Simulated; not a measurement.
# WSr2O6Co, r2SCAN: a self-consistent calculation at fixed positions

Program: an electronic-structure code (development build), plane waves with its own PAW datasets. The cell is a slab in vacuum. It was generated, and needn't be a real material.

## Input

Lengths are in Å, energies in eV and positions fractional. Keys for the starting density, mixing and convergence are left out.

```yaml
crystal:
  lattice:
    - [5.612655, 0.0, 0.0]
    - [2.755416, -4.81949, 0.0]
    - [0.0, 0.0, 20.45856297]
  atoms:
    - { symbol: W, position: [0.116868, 0.175776, 0.4740436], spin: 1.0 }
    - { symbol: Sr, position: [0.457864, 0.49435, 0.53064113] }
    - { symbol: Sr, position: [0.808343, 0.801257, 0.4162479] }
    - { symbol: O, position: [0.469768, 0.976313, 0.52759172] }
    - { symbol: O, position: [0.915995, 0.473288, 0.52890849] }
    - { symbol: O, position: [0.733237, 0.322729, 0.42519539] }
    - { symbol: O, position: [0.326832, 0.813356, 0.41547395] }
    - { symbol: O, position: [0.329951, 0.290494, 0.41551349] }
    - { symbol: O, position: [0.958451, 0.954887, 0.52352129] }
    - { symbol: Co, position: [0.782368, 0.83603, 0.58452605], spin: -3.0 }
kpoints:
  mp_grid: { grid: [4, 4, 1], shift: [0.5, 0.0, 0.0] }
magnetization:
  spin_polarized: true
scf:
  occupations: { method: fermi_dirac }
hamiltonian:
  pseudopotentials: { kind: paw }
  xc: r2scan
efield:
  axis: 3
  dipole_correction: true
basis:
  ecutwfc: 500
```

## Result

- Free energy: -26052.4601 eV per cell, -2605.2460 eV per atom (its zero depends on the PAW datasets)
- Energy extrapolated to zero smearing: -26052.4144 eV per cell
- Valence electrons: 87
- k-points at the start of the run: 8
- Spin: collinear
- Total spin moment of the cell: about -2.9 μB

Electrons near each atom are the smooth valence density's integral over a sphere (radii in Å: W 1.40, Sr 1.40, O 0.95, Co 1.39). The spheres may overlap, only waves up to 11 Å⁻¹ are summed, and the values aren't ionic charges. The spin moments are the program's own, from other spheres that don't overlap.

| Atom | Electrons | Spin moment, μB |
|---|---|---|
| W 1 | 12.73 | -0.03 |
| Sr 2 | 8.01 | 0.00 |
| Sr 3 | 7.96 | 0.00 |
| O 4 | 5.71 | -0.09 |
| O 5 | 5.79 | -0.04 |
| O 6 | 5.55 | 0.03 |
| O 7 | 5.53 | 0.20 |
| O 8 | 5.56 | 0.04 |
| O 9 | 5.70 | -0.11 |
| Co 10 | 16.47 | -2.28 |

Long-wave Fourier components of the smooth valence density, as its integral over the cell times exp(-iG·r), in electrons:

| h k l | d, Å | Re | Im |
|---|---|---|---|
| 0 0 1 | 20.459 | -79.5 | -2.60 |
| 0 0 2 | 10.229 | 59.3 | 3.78 |
| 0 0 3 | 6.819 | -32.9 | -2.67 |
| 0 0 4 | 5.115 | 7.63 | -0.61 |
| 1 0 0 | 4.872 | 5.24 | 11.0 |
| 1 1 0 | 4.828 | -12.2 | 1.50 |
| 0 1 0 | 4.819 | 11.2 | 5.88 |
| 1 0 1 | 4.740 | -13.1 | -7.49 |
| 1 0 -1 | 4.740 | 2.65 | -10.4 |
| 1 1 1 | 4.699 | 4.97 | -4.36 |
| 1 1 -1 | 4.699 | 15.8 | 4.30 |
| 0 1 1 | 4.691 | -17.1 | -1.74 |
| 0 1 -1 | 4.691 | -2.80 | -6.27 |
| 1 0 2 | 4.399 | 18.6 | 1.43 |

This state isn't known to be the ground state.
